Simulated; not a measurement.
# InMg2, r2SCAN: a self-consistent calculation at fixed positions

Program: an electronic-structure code (development build), plane waves with its own PAW datasets. The cell is a known structure type with other elements put in, then strained and with its atoms displaced. It was generated, and needn't be a real material.

## Input

Lengths are in Å, energies in eV and positions fractional. Keys for the starting density, mixing and convergence are left out.

```yaml
crystal:
  lattice:
    - [0.023485, 3.250352, 3.30494]
    - [3.278926, 0.046533, 3.281892]
    - [3.326598, 3.274975, -0.001138]
  atoms:
    - { symbol: In, position: [0.012594, 0.995522, 4.9e-05] }
    - { symbol: Mg, position: [0.251306, 0.254175, 0.25881] }
    - { symbol: Mg, position: [0.730743, 0.764336, 0.760985] }
kpoints:
  mp_grid: { grid: [5, 5, 5], shift: [0.5, 0.0, 0.0] }
magnetization:
  spin_polarized: false
scf:
  occupations: { method: fermi_dirac }
  lower_state_search: "off"
hamiltonian:
  pseudopotentials: { kind: paw }
  xc: r2scan
basis:
  ecutwfc: 500
```

## Result

- Free energy: -9464.6888 eV per cell, -3154.8963 eV per atom (its zero depends on the PAW datasets)
- Energy extrapolated to zero smearing: -9464.6733 eV per cell
- Valence electrons: 33
- k-points at the start of the run: 63
- Spin: not polarised

Electrons near each atom are the smooth valence density's integral over a sphere (radii in Å: In 1.40, Mg 1.40). The spheres may overlap, only waves up to 11 Å⁻¹ are summed, and the values aren't ionic charges.

| Atom | Electrons |
|---|---|
| In 1 | 11.72 |
| Mg 2 | 8.94 |
| Mg 3 | 8.94 |

Long-wave Fourier components of the smooth valence density, as the integral over the cell of the density times exp(-iG·r), in electrons:

| h k l | d, Å | Re | Im |
|---|---|---|---|
| 0 0 1 | 3.809 | 9.21 | -0.01 |
| 1 1 1 | 3.808 | 9.50 | -0.49 |
| 1 0 0 | 3.771 | 8.00 | -0.78 |
| 0 1 0 | 3.736 | 9.47 | 0.23 |
| 1 1 0 | 3.294 | -6.49 | -0.40 |
| 0 1 1 | 3.290 | -6.37 | 2.00 |
| 1 0 1 | 3.239 | -6.49 | -0.56 |
| 1 0 -1 | 2.337 | 18.1 | 1.03 |
| 1 1 2 | 2.334 | 18.2 | -1.87 |
| 1 2 1 | 2.319 | 18.1 | -1.66 |
| 2 1 1 | 2.317 | 18.1 | -0.84 |
| 0 1 -1 | 2.301 | 18.1 | 0.21 |
| 1 -1 0 | 2.283 | 17.8 | 0.81 |
| 0 1 2 | 1.996 | 4.10 | 0.24 |

This state isn't known to be the ground state.
